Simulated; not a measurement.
# OsTe, a composed functional: a self-consistent calculation at fixed positions

Program: an electronic-structure code (development build), plane waves with its own PAW datasets. The cell is a known structure type with other elements put in, at an estimated volume. It was generated, and needn't be a real material.

## Input

Lengths are in Å, energies in eV and positions fractional. Keys for the starting density, mixing and convergence are left out.

```yaml
crystal:
  lattice:
    - [0.0, 2.984813, 2.984813]
    - [2.984813, 0.0, 2.984813]
    - [2.984813, 2.984813, 0.0]
  atoms:
    - { symbol: Os, position: [0.0, 0.0, 0.0] }
    - { symbol: Te, position: [0.25, 0.25, 0.25] }
kpoints:
  mp_grid: { grid: [5, 5, 5], shift: [0.0, 0.0, 0.0] }
magnetization:
  spin_polarized: false
scf:
  occupations: { method: fermi_dirac, width: 0.0102 }
  lower_state_search: "off"
hamiltonian:
  pseudopotentials: { kind: paw }
  xc: { exchange: r2scan, correlation: pbe }
basis:
  ecutwfc: 500
```

## Result

- Free energy: -18388.1537 eV per cell, -9194.0768 eV per atom (its zero depends on the PAW datasets)
- Energy extrapolated to zero smearing: -18388.1521 eV per cell
- Valence electrons: 32
- k-points at the start of the run: 10
- Spin: not polarised

Electrons near each atom are the smooth valence density's integral over a sphere (radii in Å: Os 1.40, Te 1.40). The spheres may overlap, only waves up to 11 Å⁻¹ are summed, and the values aren't ionic charges.

| Atom | Electrons |
|---|---|
| Os 1 | 14.87 |
| Te 2 | 14.31 |

Long-wave Fourier components of the smooth valence density, as its integral over the cell times exp(-iG·r), in electrons:

| h k l | d, Å | Re | Im |
|---|---|---|---|
| 0 0 1 | 3.447 | 10.3 | -10.4 |
| 0 1 0 | 3.447 | 10.3 | -10.4 |
| 1 0 0 | 3.447 | 10.3 | -10.4 |
| 1 1 1 | 3.447 | 10.3 | 10.4 |
| 0 1 1 | 2.985 | -0.21 | 0.00 |
| 1 0 1 | 2.985 | -0.21 | 0.00 |
| 1 1 0 | 2.985 | -0.21 | 0.00 |
| 0 1 -1 | 2.111 | 12.1 | 0.00 |
| 1 0 -1 | 2.111 | 12.1 | 0.00 |
| 1 1 2 | 2.111 | 12.1 | 0.00 |
| 1 2 1 | 2.111 | 12.1 | 0.00 |
| 1 -1 0 | 2.111 | 12.1 | 0.00 |
| 2 1 1 | 2.111 | 12.1 | 0.00 |
| 1 1 -1 | 1.800 | 4.12 | -5.08 |

This state isn't known to be the ground state.
